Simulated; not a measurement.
# C2H, CAM-B3LYP: a self-consistent calculation at fixed positions

Program: an electronic-structure code (development build), plane waves with its own PAW datasets. The system is an isolated atom, molecule or cluster in a periodic box.

## Input

Lengths are in Å, energies in eV and positions fractional. Keys for the starting density, mixing and convergence are left out.

```yaml
crystal:
  lattice:
    - [8.853876, 0.0, 0.0]
    - [0.0, 8.578216, 0.0]
    - [0.0, 0.0, 8.265036]
  atoms:
    - { symbol: C, position: [0.502354849, 0.496084249, 0.498747422] }
    - { symbol: C, position: [0.41268255, 0.583559181, 0.548272991], spin: 1.0 }
    - { symbol: H, position: [0.58731745, 0.416440819, 0.451727009] }
kpoints:
  mp_grid: { grid: [1, 1, 1], shift: [0, 0, 0] }
magnetization:
  spin_polarized: true
scf:
  occupations: { method: fermi_dirac }
hamiltonian:
  pseudopotentials: { kind: paw }
  xc: cam_b3lyp
basis:
  ecutwfc: 420
```

## Result

- Free energy: -513.3024 eV per cell, -171.1008 eV per atom (its zero depends on the PAW datasets)
- Energy extrapolated to zero smearing: -513.3024 eV per cell
- Valence electrons: 9
- k-points at the start of the run: 1
- Spin: collinear
- Total spin moment of the cell: about 1.0 μB

Electrons near each atom are the smooth valence density's integral over a sphere (radii in Å: C 1.06, H 0.66). The spheres may overlap, only waves up to 11 Å⁻¹ are summed, and the values aren't ionic charges. The spin moments are the program's own, from other spheres that don't overlap.

| Atom | Electrons | Spin moment, μB |
|---|---|---|
| C 1 | 4.57 | 0.00 |
| C 2 | 4.13 | 0.27 |
| H 3 | 0.82 | 0.01 |

Long-wave Fourier components of the smooth valence density, as its integral over the cell times exp(-iG·r), in electrons:

| h k l | d, Å | Re | Im |
|---|---|---|---|
| 1 0 0 | 8.854 | -7.77 | -1.46 |
| 0 1 0 | 8.578 | -7.78 | 1.36 |
| 0 0 1 | 8.265 | -8.10 | 0.82 |
| 1 1 0 | 6.161 | 7.77 | 0.10 |
| 1 -1 0 | 6.161 | 5.76 | 2.25 |
| 1 0 1 | 6.042 | 7.61 | 0.61 |
| 1 0 -1 | 6.042 | 6.43 | 1.93 |
| 0 1 1 | 5.952 | 6.47 | -1.84 |
| 0 1 -1 | 5.952 | 7.60 | -0.52 |
| 1 1 1 | 4.939 | -7.05 | 0.61 |
| 1 1 -1 | 4.939 | -7.00 | -0.78 |
| 1 -1 1 | 4.939 | -6.18 | -1.60 |
| 1 -1 -1 | 4.939 | -4.30 | -2.33 |
| 2 0 0 | 4.427 | 4.98 | 1.98 |

This state isn't known to be the ground state.
